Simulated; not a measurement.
# Se2HoRb, PBE: a self-consistent calculation at fixed positions

Program: an electronic-structure code (development build), plane waves with its own PAW datasets. The cell is a slab in vacuum. It was generated, and needn't be a real material.

## Input

Lengths are in Å, energies in eV and positions fractional. Keys for the starting density, mixing and convergence are left out.

```yaml
crystal:
  lattice:
    - [4.080743, 0.0, 0.0]
    - [-2.022151, -3.596145, 0.0]
    - [0.0, 0.0, 18.906161]
  atoms:
    - { symbol: Se, position: [0.982065, 0.944261, 0.366083] }
    - { symbol: Se, position: [0.348913, 0.594465, 0.194013] }
    - { symbol: Ho, position: [0.649708, 0.247714, 0.282651] }
    - { symbol: Rb, position: [0.048208, 0.942711, 0.066766] }
kpoints:
  mp_grid: { grid: [5, 5, 1], shift: [0.5, 0.0, 0.0] }
magnetization:
  spin_polarized: false
scf:
  occupations: { method: fermi_dirac }
  lower_state_search: "off"
hamiltonian:
  pseudopotentials: { kind: paw }
  xc: pbe
basis:
  ecutwfc: 420
```

## Result

- Free energy: -25527.2624 eV per cell, -6381.8156 eV per atom (its zero depends on the PAW datasets)
- Energy extrapolated to zero smearing: -25526.9187 eV per cell
- Valence electrons: 62
- k-points at the start of the run: 13
- Spin: not polarised

Electrons near each atom are the smooth valence density's integral over a sphere (radii in Å: Se 1.40, Ho 1.40, Rb 1.40). The spheres may overlap, only waves up to 11 Å⁻¹ are summed, and the values aren't ionic charges.

| Atom | Electrons |
|---|---|
| Se 1 | 14.95 |
| Se 2 | 15.05 |
| Ho 3 | 18.88 |
| Rb 4 | 7.46 |

Long-wave Fourier components of the smooth valence density, as its integral over the cell times exp(-iG·r), in electrons:

| h k l | d, Å | Re | Im |
|---|---|---|---|
| 0 0 1 | 18.906 | -1.44 | -50.5 |
| 0 0 2 | 9.453 | -26.2 | 7.11 |
| 0 0 3 | 6.302 | 11.9 | 6.97 |
| 0 0 4 | 4.726 | -0.16 | -8.21 |
| 0 0 5 | 3.781 | 2.24 | 0.66 |
| 0 1 0 | 3.596 | 6.28 | -2.29 |
| 1 0 0 | 3.557 | 0.90 | 2.10 |
| 1 -1 0 | 3.542 | 3.80 | -2.45 |
| 0 1 1 | 3.533 | -11.2 | 3.09 |
| 0 1 -1 | 3.533 | -2.23 | 5.42 |
| 1 0 1 | 3.496 | -1.20 | -3.72 |
| 1 0 -1 | 3.496 | -7.19 | -12.4 |
| 1 -1 1 | 3.481 | -2.02 | 6.24 |
| 1 -1 -1 | 3.481 | -1.09 | 3.68 |

This state isn't known to be the ground state.
